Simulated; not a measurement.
# NCH5, a composed functional: a self-consistent calculation at fixed positions

Program: an electronic-structure code (development build), plane waves with its own PAW datasets. The system is an isolated atom, molecule or cluster in a periodic box.

## Input

Lengths are in Å, energies in eV and positions fractional. Keys for the starting density, mixing and convergence are left out.

```yaml
crystal:
  lattice:
    - [10.48714, 0.0, 0.0]
    - [0.0, 11.197616, 0.0]
    - [0.0, 0.0, 10.62248]
  atoms:
    - { symbol: "N", position: [0.533109722, 0.568611429, 0.488057837] }
    - { symbol: C, position: [0.500113795, 0.440136052, 0.497106049] }
    - { symbol: H, position: [0.586964577, 0.579973887, 0.407772993] }
    - { symbol: H, position: [0.449672357, 0.613171202, 0.463093856] }
    - { symbol: H, position: [0.566272731, 0.386828798, 0.441265821] }
    - { symbol: H, position: [0.413035423, 0.418832432, 0.45270063] }
    - { symbol: H, position: [0.496593643, 0.411406818, 0.592227007] }
kpoints:
  mp_grid: { grid: [1, 1, 1], shift: [0, 0, 0] }
magnetization:
  spin_polarized: false
scf:
  occupations: { method: cold, width: 0.0129 }
hamiltonian:
  pseudopotentials: { kind: paw }
  xc:
    exchange: pbe
    correlation: pbe
    exx: { coeff: 0.447, omega: 0.136 }
basis:
  ecutwfc: 420
```

## Result

- Free energy: -715.6022 eV per cell, -102.2289 eV per atom (its zero depends on the PAW datasets)
- Valence electrons: 14
- k-points at the start of the run: 1
- Spin: not polarised

Electrons near each atom are the smooth valence density's integral over a sphere (radii in Å: N 1.02, C 1.06, H 0.66). The spheres may overlap, only waves up to 11 Å⁻¹ are summed, and the values aren't ionic charges.

| Atom | Electrons |
|---|---|
| N 1 | 5.43 |
| C 2 | 4.75 |
| H 3 | 0.95 |
| H 4 | 0.94 |
| H 5 | 0.89 |
| H 6 | 0.94 |
| H 7 | 0.93 |

Long-wave Fourier components of the smooth valence density, as its integral over the cell times exp(-iG·r), in electrons:

| h k l | d, Å | Re | Im |
|---|---|---|---|
| 0 1 0 | 11.198 | -12.0 | 0.15 |
| 0 0 1 | 10.623 | -13.1 | -1.12 |
| 1 0 0 | 10.487 | -13.0 | 1.15 |
| 0 1 1 | 7.707 | 11.5 | 0.74 |
| 0 1 -1 | 7.707 | 10.9 | -1.14 |
| 1 1 0 | 7.654 | 10.6 | -1.13 |
| 1 -1 0 | 7.654 | 11.6 | -0.85 |
| 1 0 1 | 7.463 | 12.3 | -0.09 |
| 1 0 -1 | 7.463 | 11.9 | -2.02 |
| 1 1 1 | 6.210 | -10.4 | 0.35 |
| 1 1 -1 | 6.210 | -9.43 | 1.83 |
| 1 -1 1 | 6.210 | -10.7 | -0.15 |
| 1 -1 -1 | 6.210 | -11.0 | 1.58 |
| 0 2 0 | 5.599 | 6.97 | -0.29 |

This state isn't known to be the ground state.
